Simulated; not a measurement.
# Sm2Ba4Sb2O12, a composed functional: a self-consistent calculation at fixed positions

Program: an electronic-structure code (development build), plane waves with its own PAW datasets. The cell is strained, with displaced atoms. It was generated, and needn't be a real material.

## Input

Lengths are in Å, energies in eV and positions fractional. Keys for the starting density, mixing and convergence are left out.

```yaml
crystal:
  lattice:
    - [-4.393189, 8.519243, 4.275968]
    - [4.224242, -0.087143, 4.281308]
    - [4.032926, 4.027404, 0.104173]
  atoms:
    - { symbol: Sm, position: [0.240992, 0.736714, 0.491944], spin: 5.0 }
    - { symbol: Sm, position: [0.756315, 0.245379, 0.502963], spin: 5.0 }
    - { symbol: Ba, position: [0.117976, 0.358752, 0.280292] }
    - { symbol: Ba, position: [0.633363, 0.870574, 0.226088] }
    - { symbol: Ba, position: [0.387429, 0.114234, 0.757442] }
    - { symbol: Ba, position: [0.883739, 0.616399, 0.745018] }
    - { symbol: Sb, position: [0.002683, 0.005818, 0.9717] }
    - { symbol: Sb, position: [0.504512, 0.505108, 0.983579] }
    - { symbol: O, position: [0.383983, 0.627697, 0.235605] }
    - { symbol: O, position: [0.888008, 0.131913, 0.221919] }
    - { symbol: O, position: [0.115874, 0.878288, 0.230925] }
    - { symbol: O, position: [0.623611, 0.390461, 0.215504] }
    - { symbol: O, position: [0.117177, 0.889364, 0.759325] }
    - { symbol: O, position: [0.616945, 0.371064, 0.763059] }
    - { symbol: O, position: [0.379748, 0.614313, 0.767533] }
    - { symbol: O, position: [0.883932, 0.123179, 0.776869] }
    - { symbol: O, position: [0.116722, 0.355186, 0.776544] }
    - { symbol: O, position: [0.624712, 0.835908, 0.759524] }
    - { symbol: O, position: [0.378763, 0.155084, 0.255489] }
    - { symbol: O, position: [0.879082, 0.657927, 0.223686] }
kpoints:
  mp_grid: { grid: [2, 4, 4], shift: [0.0, 0.0, 0.0] }
magnetization:
  spin_polarized: true
scf:
  occupations: { method: fermi_dirac }
hamiltonian:
  pseudopotentials: { kind: paw }
  xc:
    exchange: { pbe: { weight: 1.0, kappa: 1.139, mu: 0.261 } }
    correlation: lda
basis:
  ecutwfc: 420
```

## Result

- Free energy: -61129.4569 eV per cell, -3056.4728 eV per atom (its zero depends on the PAW datasets)
- Energy extrapolated to zero smearing: -61129.4032 eV per cell
- Valence electrons: 174
- k-points at the start of the run: 20
- Spin: collinear
- Total spin moment of the cell: about 10.0 μB

Electrons near each atom are the smooth valence density's integral over a sphere (radii in Å: Sm 1.40, Ba 1.40, Sb 1.40, O 0.95). The spheres may overlap, only waves up to 11 Å⁻¹ are summed, and the values aren't ionic charges. The spin moments are the program's own, from other spheres that don't overlap.

| Atom | Electrons | Spin moment, μB |
|---|---|---|
| Sm 1 | 14.09 | 4.77 |
| Sm 2 | 14.03 | 4.86 |
| Ba 3 | 7.42 | 0.00 |
| Ba 4 | 7.41 | 0.00 |
| Ba 5 | 7.41 | 0.00 |
| Ba 6 | 7.42 | 0.00 |
| Sb 7 | 14.39 | 0.00 |
| Sb 8 | 14.10 | 0.00 |
| O 9 | 5.79 | -0.01 |
| O 10 | 5.79 | -0.02 |
| O 11 | 5.81 | -0.02 |
| O 12 | 5.80 | -0.01 |
| O 13 | 5.87 | -0.01 |
| O 14 | 5.83 | -0.01 |
| O 15 | 5.79 | -0.01 |
| O 16 | 5.93 | -0.01 |
| O 17 | 5.84 | -0.01 |
| O 18 | 5.84 | -0.01 |
| O 19 | 5.76 | -0.01 |
| O 20 | 5.80 | -0.01 |

Long-wave Fourier components of the smooth valence density, as its integral over the cell times exp(-iG·r), in electrons:

| h k l | d, Å | Re | Im |
|---|---|---|---|
| 1 0 0 | 9.877 | 2.45 | 1.09 |
| 0 1 0 | 5.115 | -0.92 | -0.40 |
| 0 1 1 | 4.983 | 2.36 | 1.24 |
| 1 -1 0 | 4.943 | 5.10 | 1.51 |
| 2 0 0 | 4.939 | 6.00 | -1.49 |
| 1 0 1 | 4.890 | -2.40 | 2.95 |
| 1 1 1 | 4.804 | 5.26 | -0.23 |
| 0 0 1 | 4.648 | 6.10 | 2.96 |
| 1 1 0 | 4.226 | 43.8 | -1.47 |
| 1 -1 -1 | 4.163 | 43.4 | -1.68 |
| 2 0 1 | 4.157 | 43.7 | 4.33 |
| 2 -1 0 | 3.948 | -1.65 | 1.60 |
| 2 1 1 | 3.866 | -2.54 | 0.54 |
| 1 0 -1 | 3.746 | -0.64 | 1.97 |

This state isn't known to be the ground state. An open f shell has many self-consistent states, and a run often ends in a higher one.
